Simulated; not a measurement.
# Fe2F6, PBE +U: a self-consistent calculation at fixed positions

Program: an electronic-structure code (development build), plane waves with its own PAW datasets. The cell is a known structure type with other elements put in, at an estimated volume. It was generated, and needn't be a real material.

## Input

Lengths are in Å, energies in eV and positions fractional. Keys for the starting density, mixing and convergence are left out.

```yaml
crystal:
  lattice:
    - [3.93236096, 0.0, 0.0]
    - [0.0, 3.93236096, 0.0]
    - [0.0, 0.0, 7.86472193]
  atoms:
    - { symbol: Fe, position: [0.0, 0.0, 0.0], spin: 4.0 }
    - { symbol: Fe, position: [0.0, 0.0, 0.5], spin: -4.0 }
    - { symbol: F, position: [0.5, 0.0, 0.0] }
    - { symbol: F, position: [0.5, 0.0, 0.5] }
    - { symbol: F, position: [0.0, 0.5, 0.0] }
    - { symbol: F, position: [0.0, 0.5, 0.5] }
    - { symbol: F, position: [0.0, 0.0, 0.25] }
    - { symbol: F, position: [0.0, 0.0, 0.75] }
kpoints:
  mp_grid: { grid: [5, 5, 3], shift: [0.0, 0.0, 0.0] }
magnetization:
  spin_polarized: true
scf:
  occupations: { method: gaussian, width: 0.0262 }
hamiltonian:
  pseudopotentials: { kind: paw }
  xc: pbe
  hubbard:
    sites: [{ species: Fe, l: d, u_eff: 3.15 }]
    projectors: all-electron-ortho-atomic
basis:
  ecutwfc: 420
```

## Result

- Free energy: -13809.6058 eV per cell, -1726.2007 eV per atom (its zero depends on the PAW datasets)
- Energy extrapolated to zero smearing: -13809.6058 eV per cell
- Valence electrons: 74
- k-points at the start of the run: 12
- Spin: collinear
- Total spin moment of the cell: about 0.0 μB

Electrons near each atom are the smooth valence density's integral over a sphere (radii in Å: Fe 1.40, F 0.96). The spheres may overlap, only waves up to 11 Å⁻¹ are summed, and the values aren't ionic charges. The spin moments are the program's own, from other spheres that don't overlap.

| Atom | Electrons | Spin moment, μB |
|---|---|---|
| Fe 1 | 15.59 | 4.05 |
| Fe 2 | 15.59 | -4.05 |
| F 3 | 6.73 | 0.17 |
| F 4 | 6.73 | -0.17 |
| F 5 | 6.73 | 0.17 |
| F 6 | 6.73 | -0.17 |
| F 7 | 6.72 | 0.00 |
| F 8 | 6.72 | 0.00 |

Long-wave Fourier components of the smooth valence density, as its integral over the cell times exp(-iG·r), in electrons:

| h k l | d, Å | Re | Im |
|---|---|---|---|
| 0 0 2 | 3.932 | 37.0 | 0.00 |
| 0 1 0 | 3.932 | 37.0 | 0.00 |
| 1 0 0 | 3.932 | 37.0 | 0.00 |
| 0 1 2 | 2.781 | 10.6 | 0.00 |
| 0 1 -2 | 2.781 | 10.6 | 0.00 |
| 1 0 2 | 2.781 | 10.6 | 0.00 |
| 1 0 -2 | 2.781 | 10.6 | 0.00 |
| 1 1 0 | 2.781 | 10.6 | 0.00 |
| 1 -1 0 | 2.781 | 10.6 | 0.00 |
| 1 1 2 | 2.270 | -8.54 | 0.00 |
| 1 1 -2 | 2.270 | -8.54 | 0.00 |
| 1 -1 2 | 2.270 | -8.54 | 0.00 |
| 1 -1 -2 | 2.270 | -8.54 | 0.00 |
| 0 0 4 | 1.966 | 39.9 | 0.00 |

This state isn't known to be the ground state.
